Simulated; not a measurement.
# Ti2O4, r2SCAN +U: a self-consistent calculation at fixed positions

Program: an electronic-structure code (development build), plane waves with its own PAW datasets. The cell is strained, with displaced atoms. It was generated, and needn't be a real material.

## Input

Lengths are in Å, energies in eV and positions fractional. Keys for the starting density, mixing and convergence are left out.

```yaml
crystal:
  lattice:
    - [-1.80388289, 1.92401424, 4.49837321]
    - [1.8683916, -1.83153054, 4.48725381]
    - [1.77232156, 1.79996921, -4.46161313]
  atoms:
    - { symbol: Ti, position: [0.00841802, 0.00544257, 0.00675644], spin: 0.7 }
    - { symbol: Ti, position: [0.73730015, 0.26528985, 0.49625063], spin: -0.7 }
    - { symbol: O, position: [0.17693172, 0.16915025, 0.98837047] }
    - { symbol: O, position: [0.90330354, 0.43187444, 0.50210355] }
    - { symbol: O, position: [0.57554941, 0.08399844, 0.5025176] }
    - { symbol: O, position: [0.8212984, 0.82266342, 0.99111142] }
  symmetry: { detect: false, time_reversal: true }
kpoints:
  mp_grid: { grid: [5, 5, 7], shift: [0.0, 0.0, 0.5] }
magnetization:
  spin_polarized: true
scf:
  occupations: { method: fermi_dirac, width: 0.1376 }
hamiltonian:
  pseudopotentials: { kind: paw }
  xc: r2scan
  hubbard:
    projectors: all-electron-ortho-atomic
    sites: [{ species: Ti, l: d, u_eff: 3.87 }]
total_charge: 1
basis:
  ecutwfc: 500
```

## Result

- Free energy: -7283.1463 eV per cell, -1213.8577 eV per atom (its zero depends on the PAW datasets)
- Energy extrapolated to zero smearing: -7283.0741 eV per cell
- Valence electrons: 47
- k-points at the start of the run: 88
- Spin: collinear
- Total spin moment of the cell: about 0.5 μB

Electrons near each atom are the smooth valence density's integral over a sphere (radii in Å: Ti 1.40, O 0.95). The spheres may overlap, only waves up to 11 Å⁻¹ are summed, and the values aren't ionic charges. The spin moments are the program's own, from other spheres that don't overlap.

| Atom | Electrons | Spin moment, μB |
|---|---|---|
| Ti 1 | 13.87 | -0.01 |
| Ti 2 | 14.73 | 0.00 |
| O 3 | 6.04 | 0.12 |
| O 4 | 6.23 | 0.09 |
| O 5 | 6.04 | 0.16 |
| O 6 | 6.05 | 0.08 |

Long-wave Fourier components of the smooth valence density, as its integral over the cell times exp(-iG·r), in electrons:

| h k l | d, Å | Re | Im |
|---|---|---|---|
| 1 1 -1 | 4.492 | -0.86 | 0.31 |
| 1 0 0 | 3.464 | 11.1 | 12.5 |
| 0 1 -1 | 3.415 | 13.2 | 12.1 |
| 0 1 0 | 3.391 | 11.3 | -12.3 |
| 1 0 -1 | 3.357 | 12.7 | -12.9 |
| 1 -1 0 | 2.626 | 0.16 | -2.38 |
| 0 0 1 | 2.580 | -0.03 | 0.22 |
| 2 1 -1 | 2.357 | -2.19 | 1.40 |
| 1 2 -1 | 2.329 | -1.05 | -2.16 |
| 1 2 -2 | 2.311 | -2.50 | 2.11 |
| 2 1 -2 | 2.296 | -0.89 | -1.36 |
| 2 0 -1 | 2.271 | 3.27 | 0.14 |
| 0 2 -1 | 2.263 | 2.76 | -0.94 |
| 1 1 0 | 2.261 | 3.12 | -0.78 |

This state isn't known to be the ground state.
